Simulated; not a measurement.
# CoCl2, a composed functional: a self-consistent calculation at fixed positions

Program: an electronic-structure code (development build), plane waves with its own PAW datasets. The cell matches entry 9009126 of the Crystallography Open Database, at 1.043 times its volume per atom.

## Input

Lengths are in Å, energies in eV and positions fractional. Keys for the starting density, mixing and convergence are left out.

```yaml
crystal:
  lattice:
    - [1.796852, 3.112234, 0.0]
    - [-1.796852, 3.112234, 0.0]
    - [-1.796852, 1.037408, 5.891483]
  atoms:
    - { symbol: Co, position: [0.0, 0.0, 0.0] }
    - { symbol: Cl, position: [0.25, 0.5, 0.75] }
    - { symbol: Cl, position: [0.75, 0.5, 0.25] }
kpoints:
  mp_grid: { grid: [4, 4, 2], shift: [0, 0, 0] }
magnetization:
  spin_polarized: false
scf:
  occupations: { method: fermi_dirac }
hamiltonian:
  pseudopotentials: { kind: paw }
  xc: { exchange: pbe, correlation: pbe, exx: { coeff: 0.331 } }
basis:
  ecutwfc: 420
```

## Result

The hybrid ran on the mesh above. Its free energy and density were then corrected to a 6×6×3 mesh, by adding the change that a PBE run showed between the two meshes.

- Free energy: -7285.7562 eV per cell, -2428.5854 eV per atom (its zero depends on the PAW datasets)
- Valence electrons: 31
- k-points at the start of the run: 14
- Spin: not polarised

Electrons near each atom are the smooth valence density's integral over a sphere (radii in Å: Co 1.39, Cl 1.28). The spheres may overlap, only waves up to 11 Å⁻¹ are summed, and the values aren't ionic charges.

| Atom | Electrons |
|---|---|
| Co 1 | 15.95 |
| Cl 2 | 6.19 |
| Cl 3 | 6.19 |

Long-wave Fourier components of the smooth valence density, as its integral over the cell times exp(-iG·r), in electrons:

| h k l | d, Å | Re | Im |
|---|---|---|---|
| 0 0 1 | 5.891 | 15.4 | 0.00 |
| 0 1 1 | 3.065 | 12.6 | 0.00 |
| 1 0 0 | 3.065 | 12.6 | 0.00 |
| 1 1 0 | 3.065 | 12.6 | 0.00 |
| 0 0 2 | 2.946 | 5.59 | 0.00 |
| 0 1 0 | 2.936 | 5.56 | 0.00 |
| 1 0 -1 | 2.936 | 5.60 | 0.00 |
| 1 1 1 | 2.936 | 5.60 | 0.00 |
| 1 1 -1 | 2.544 | 16.6 | 0.00 |
| 0 1 2 | 2.544 | 16.8 | 0.00 |
| 1 0 1 | 2.544 | 16.6 | 0.00 |
| 0 1 -1 | 2.336 | 10.7 | 0.00 |
| 1 0 -2 | 2.336 | 10.7 | 0.00 |
| 1 1 2 | 2.336 | 10.7 | 0.00 |

This state isn't known to be the ground state.
